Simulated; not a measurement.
# CuCa7F16, r2SCAN +U: a self-consistent calculation at fixed positions

Program: an electronic-structure code (development build), plane waves with its own PAW datasets. The cell is a crystal's, with a point defect. It was generated, and needn't be a real material.

## Input

Lengths are in Å, energies in eV and positions fractional. Keys for the starting density, mixing and convergence are left out.

```yaml
crystal:
  lattice:
    - [0.0, 5.43525592, 5.43525592]
    - [5.43525592, 0.0, 5.43525592]
    - [5.43525592, 5.43525592, 0.0]
  atoms:
    - { symbol: Cu, position: [0.0, 0.0, 0.0], spin: 1.0 }
    - { symbol: Ca, position: [0.0, 0.0, 0.5] }
    - { symbol: Ca, position: [0.0, 0.5, 0.0] }
    - { symbol: Ca, position: [0.0, 0.5, 0.5] }
    - { symbol: Ca, position: [0.5, 0.0, 0.0] }
    - { symbol: Ca, position: [0.5, 0.0, 0.5] }
    - { symbol: Ca, position: [0.5, 0.5, 0.0] }
    - { symbol: Ca, position: [0.5, 0.5, 0.5] }
    - { symbol: F, position: [0.125, 0.125, 0.125] }
    - { symbol: F, position: [0.125, 0.125, 0.625] }
    - { symbol: F, position: [0.125, 0.625, 0.125] }
    - { symbol: F, position: [0.125, 0.625, 0.625] }
    - { symbol: F, position: [0.625, 0.125, 0.125] }
    - { symbol: F, position: [0.625, 0.125, 0.625] }
    - { symbol: F, position: [0.625, 0.625, 0.125] }
    - { symbol: F, position: [0.625, 0.625, 0.625] }
    - { symbol: F, position: [0.375, 0.375, 0.375] }
    - { symbol: F, position: [0.375, 0.375, 0.875] }
    - { symbol: F, position: [0.375, 0.875, 0.375] }
    - { symbol: F, position: [0.375, 0.875, 0.875] }
    - { symbol: F, position: [0.875, 0.375, 0.375] }
    - { symbol: F, position: [0.875, 0.375, 0.875] }
    - { symbol: F, position: [0.875, 0.875, 0.375] }
    - { symbol: F, position: [0.875, 0.875, 0.875] }
kpoints:
  mp_grid: { grid: [3, 3, 3], shift: [0.0, 0.0, 0.0] }
magnetization:
  spin_polarized: true
scf:
  occupations: { method: fermi_dirac }
hamiltonian:
  pseudopotentials: { kind: paw }
  xc: r2scan
  hubbard:
    projectors: all-electron-ortho-atomic
    sites: [{ species: Cu, l: d, u_eff: 6.66 }]
basis:
  ecutwfc: 500
```

## Result

- Free energy: -32385.0730 eV per cell, -1349.3780 eV per atom (its zero depends on the PAW datasets)
- Energy extrapolated to zero smearing: -32385.0730 eV per cell
- Valence electrons: 201
- k-points at the start of the run: 14 (the crystal's symmetry wasn't imposed)
- Spin: collinear

Electrons near each atom are the smooth valence density's integral over a sphere (radii in Å: Cu 1.40, Ca 1.40, F 0.96). The spheres may overlap, only waves up to 11 Å⁻¹ are summed, and the values aren't ionic charges. The spin moments are the program's own, from other spheres that don't overlap.

| Atom | Electrons | Spin moment, μB |
|---|---|---|
| Cu 1 | 17.53 | 0.93 |
| Ca 2 | 8.50 | 0.00 |
| Ca 3 | 8.50 | 0.00 |
| Ca 4 | 8.50 | 0.00 |
| Ca 5 | 8.50 | 0.00 |
| Ca 6 | 8.50 | 0.00 |
| Ca 7 | 8.50 | 0.00 |
| Ca 8 | 8.55 | 0.00 |
| F 9 | 6.75 | 0.00 |
| F 10 | 6.74 | 0.02 |
| F 11 | 6.75 | 0.00 |
| F 12 | 6.77 | 0.00 |
| F 13 | 6.75 | 0.00 |
| F 14 | 6.77 | 0.00 |
| F 15 | 6.77 | 0.00 |
| F 16 | 6.77 | 0.00 |
| F 17 | 6.77 | 0.00 |
| F 18 | 6.77 | 0.00 |
| F 19 | 6.77 | 0.00 |
| F 20 | 6.75 | 0.00 |
| F 21 | 6.77 | 0.00 |
| F 22 | 6.75 | 0.00 |
| F 23 | 6.74 | 0.02 |
| F 24 | 6.75 | 0.00 |

Eigenvalues of the Hubbard occupation matrices (spin up; spin down):

- Cu 1 3d: 0.99 0.99 0.99 0.99 0.99; 0.07 0.99 0.99 1.00 1.00

Long-wave Fourier components of the smooth valence density, as its integral over the cell times exp(-iG·r), in electrons:

| h k l | d, Å | Re | Im |
|---|---|---|---|
| 0 0 1 | 6.276 | 9.07 | 0.00 |
| 0 1 0 | 6.276 | 9.01 | 0.00 |
| 1 0 0 | 6.276 | 9.01 | 0.00 |
| 1 1 1 | 6.276 | 9.01 | 0.00 |
| 0 1 1 | 5.435 | 9.04 | 0.00 |
| 1 0 1 | 5.435 | 9.04 | 0.00 |
| 1 1 0 | 5.435 | 9.04 | 0.00 |
| 0 1 -1 | 3.843 | 8.89 | 0.00 |
| 1 0 -1 | 3.843 | 8.89 | 0.00 |
| 1 1 2 | 3.843 | 8.89 | 0.00 |
| 1 2 1 | 3.843 | 8.80 | 0.00 |
| 1 -1 0 | 3.843 | 8.80 | 0.00 |
| 2 1 1 | 3.843 | 8.80 | 0.00 |
| 0 1 2 | 3.278 | 8.79 | 0.00 |

This state isn't known to be the ground state.
